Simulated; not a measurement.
# O4Al2Rb2, r2SCAN: a self-consistent calculation at fixed positions

Program: an electronic-structure code (development build), plane waves with its own PAW datasets. The cell is strained, with displaced atoms. It was generated, and needn't be a real material.

## Input

Lengths are in Å, energies in eV and positions fractional. Keys for the starting density, mixing and convergence are left out.

```yaml
crystal:
  lattice:
    - [0.064136, 4.040012, 3.968368]
    - [4.057156, 0.022203, 4.010301]
    - [4.036335, 4.061124, 0.043024]
  atoms:
    - { symbol: O, position: [0.12854, 0.124849, 0.132114] }
    - { symbol: O, position: [0.616395, 0.119662, 0.135966] }
    - { symbol: O, position: [0.139552, 0.149363, 0.596176] }
    - { symbol: O, position: [0.125583, 0.592196, 0.123484] }
    - { symbol: Al, position: [0.004429, 0.006445, 0.006133] }
    - { symbol: Al, position: [0.238329, 0.260554, 0.25015] }
    - { symbol: Rb, position: [0.508849, 0.4668, 0.536872] }
    - { symbol: Rb, position: [0.746303, 0.73194, 0.766817] }
kpoints:
  mp_grid: { grid: [4, 4, 4], shift: [0.0, 0.5, 0.0] }
magnetization:
  spin_polarized: false
scf:
  occupations: { method: fermi_dirac, width: 0.095 }
  lower_state_search: "off"
hamiltonian:
  pseudopotentials: { kind: paw }
  xc: r2scan
basis:
  ecutwfc: 500
```

## Result

- Free energy: -9921.3220 eV per cell, -1240.1652 eV per atom (its zero depends on the PAW datasets)
- Energy extrapolated to zero smearing: -9921.3220 eV per cell
- Valence electrons: 48
- k-points at the start of the run: 32
- Spin: not polarised

Electrons near each atom are the smooth valence density's integral over a sphere (radii in Å: O 0.95, Al 1.40, Rb 1.40). The spheres may overlap, only waves up to 11 Å⁻¹ are summed, and the values aren't ionic charges.

| Atom | Electrons |
|---|---|
| O 1 | 5.88 |
| O 2 | 5.84 |
| O 3 | 5.87 |
| O 4 | 5.89 |
| Al 5 | 3.76 |
| Al 6 | 6.32 |
| Rb 7 | 7.47 |
| Rb 8 | 7.46 |

Long-wave Fourier components of the smooth valence density, as the integral over the cell of the density times exp(-iG·r), in electrons:

| h k l | d, Å | Re | Im |
|---|---|---|---|
| 1 1 1 | 4.677 | 2.24 | 4.28 |
| 0 1 0 | 4.643 | 1.11 | -5.77 |
| 0 0 1 | 4.609 | 2.76 | -2.90 |
| 1 0 0 | 4.578 | 2.28 | -3.40 |
| 1 0 1 | 4.039 | -0.95 | -1.25 |
| 0 1 1 | 4.014 | -1.75 | -0.29 |
| 1 1 0 | 3.967 | -3.00 | 0.08 |
| 1 1 2 | 2.863 | 8.15 | -0.82 |
| 1 2 1 | 2.852 | 8.54 | -1.34 |
| 1 -1 0 | 2.832 | 8.20 | -0.23 |
| 2 1 1 | 2.830 | 8.11 | -0.01 |
| 0 1 -1 | 2.830 | 8.09 | 3.68 |
| 1 0 -1 | 2.792 | 8.19 | 1.89 |
| 2 1 2 | 2.442 | -7.30 | 10.4 |

This state isn't known to be the ground state.
